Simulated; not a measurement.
# O2NaMn, a composed functional: a self-consistent calculation at fixed positions

Program: an electronic-structure code (development build), plane waves with its own PAW datasets. The cell matches entry 1527918 of the Crystallography Open Database, at 1.012 times its volume per atom.

## Input

Lengths are in Å, energies in eV and positions fractional. Keys for the starting density, mixing and convergence are left out.

```yaml
crystal:
  lattice:
    - [0.0, 2.871558, 0.0]
    - [2.826376, -1.435779, 0.0]
    - [-0.572052, 1.435779, -5.33672]
  atoms:
    - { symbol: O, position: [0.278, 0.761, 0.205] }
    - { symbol: O, position: [0.722, 0.239, 0.795] }
    - { symbol: Na, position: [0.5, 0.5, 0.5] }
    - { symbol: Mn, position: [0.0, 0.0, 0.0] }
kpoints:
  mp_grid: { grid: [7, 6, 4], shift: [0.5, 0.0, 0.0] }
magnetization:
  spin_polarized: false
scf:
  occupations: { method: fermi_dirac }
  lower_state_search: "off"
hamiltonian:
  pseudopotentials: { kind: paw }
  xc: { exchange: { rpw86: 0.11, pbe: 0.89 }, correlation: lyp }
basis:
  ecutwfc: 420
```

## Result

- Free energy: -6529.0454 eV per cell, -1632.2613 eV per atom (its zero depends on the PAW datasets)
- Energy extrapolated to zero smearing: -6528.9420 eV per cell
- Valence electrons: 36
- k-points at the start of the run: 86
- Spin: not polarised

Electrons near each atom are the smooth valence density's integral over a sphere (radii in Å: O 0.95, Na 1.40, Mn 1.40). The spheres may overlap, only waves up to 11 Å⁻¹ are summed, and the values aren't ionic charges.

| Atom | Electrons |
|---|---|
| O 1 | 5.67 |
| O 2 | 5.67 |
| Na 3 | 8.53 |
| Mn 4 | 14.94 |

Long-wave Fourier components of the smooth valence density, as its integral over the cell times exp(-iG·r), in electrons:

| h k l | d, Å | Re | Im |
|---|---|---|---|
| 0 0 1 | 5.337 | 8.16 | 0.00 |
| 0 1 0 | 2.810 | 4.02 | 0.00 |
| 0 0 2 | 2.668 | 8.85 | 0.00 |
| 0 1 -1 | 2.604 | 8.07 | 0.00 |
| 1 0 0 | 2.515 | 1.67 | 0.00 |
| 1 -1 1 | 2.515 | 1.67 | 0.00 |
| 1 0 1 | 2.460 | 7.48 | 0.00 |
| 1 -1 0 | 2.460 | 7.48 | 0.00 |
| 0 1 1 | 2.384 | 22.1 | 0.00 |
| 1 0 -1 | 2.126 | 19.4 | 0.00 |
| 1 -1 2 | 2.126 | 19.4 | 0.00 |
| 0 1 -2 | 2.047 | -1.36 | 0.00 |
| 1 0 2 | 2.030 | -0.05 | 0.00 |
| 1 -1 -1 | 2.030 | -0.05 | 0.00 |

This state isn't known to be the ground state.
